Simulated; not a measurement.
# Be5AuAs3Sc3, a composed functional: a self-consistent calculation at fixed positions

Program: an electronic-structure code (development build), plane waves with its own PAW datasets. The cell is a stack of two films. It was generated, and needn't be a real material.

## Input

Lengths are in Å, energies in eV and positions fractional. Keys for the starting density, mixing and convergence are left out.

```yaml
crystal:
  lattice:
    - [3.967723, -0.00189, 0.023127]
    - [1.982225, 3.413904, 0.013101]
    - [0.072561, 0.005571, 12.313273]
  atoms:
    - { symbol: Be, position: [0.455751, 0.891661, 0.053918] }
    - { symbol: Be, position: [0.934291, 0.921971, 0.063626] }
    - { symbol: Be, position: [0.98712, 0.35609, 0.065288] }
    - { symbol: Be, position: [0.181506, 0.052424, 0.228982] }
    - { symbol: Au, position: [0.429433, 0.375407, 0.182441] }
    - { symbol: Be, position: [0.736448, 0.790168, 0.248618] }
    - { symbol: As, position: [0.718903, 0.701273, 0.38368] }
    - { symbol: As, position: [0.064832, 0.072363, 0.601585] }
    - { symbol: As, position: [0.357867, 0.422768, 0.809689] }
    - { symbol: Sc, position: [0.441534, 0.392423, 0.493395] }
    - { symbol: Sc, position: [0.664732, 0.809386, 0.720256] }
    - { symbol: Sc, position: [0.045993, 0.048231, 0.906407] }
kpoints:
  mp_grid: { grid: [5, 5, 2], shift: [0.5, 0.5, 0.0] }
magnetization:
  spin_polarized: false
scf:
  occupations: { method: fermi_dirac }
  lower_state_search: "off"
hamiltonian:
  pseudopotentials: { kind: paw }
  xc: { exchange: slater, correlation: none }
basis:
  ecutwfc: 420
```

## Result

- Free energy: -33252.8726 eV per cell, -2771.0727 eV per atom (its zero depends on the PAW datasets)
- Energy extrapolated to zero smearing: -33252.8147 eV per cell
- Valence electrons: 107
- k-points at the start of the run: 26
- Spin: not polarised

Electrons near each atom are the smooth valence density's integral over a sphere (radii in Å: Be 1.31, Au 1.40, As 1.40, Sc 1.40). The spheres may overlap, only waves up to 11 Å⁻¹ are summed, and the values aren't ionic charges.

| Atom | Electrons |
|---|---|
| Be 1 | 2.54 |
| Be 2 | 2.76 |
| Be 3 | 2.71 |
| Be 4 | 2.57 |
| Au 5 | 18.32 |
| Be 6 | 3.59 |
| As 7 | 14.56 |
| As 8 | 14.34 |
| As 9 | 14.57 |
| Sc 10 | 9.80 |
| Sc 11 | 9.96 |
| Sc 12 | 10.09 |

Long-wave Fourier components of the smooth valence density, as its integral over the cell times exp(-iG·r), in electrons:

| h k l | d, Å | Re | Im |
|---|---|---|---|
| 0 0 1 | 12.313 | -7.90 | 5.75 |
| 0 0 2 | 6.156 | -10.9 | -0.44 |
| 0 0 3 | 4.104 | -17.7 | -0.27 |
| 1 0 0 | 3.432 | -13.0 | -5.88 |
| 1 1 0 | 3.429 | 5.24 | 8.93 |
| 0 1 0 | 3.415 | -6.53 | -7.72 |
| 1 0 1 | 3.314 | 7.63 | 1.24 |
| 1 1 1 | 3.313 | 11.1 | 15.3 |
| 1 0 -1 | 3.298 | -8.10 | -21.3 |
| 1 1 -1 | 3.295 | 1.10 | 3.78 |
| 0 1 1 | 3.291 | 0.25 | 4.53 |
| 0 1 -1 | 3.290 | -2.79 | -20.1 |
| 0 0 4 | 3.078 | -11.4 | 6.32 |
| 1 0 2 | 3.010 | 5.58 | -0.63 |

This state isn't known to be the ground state.
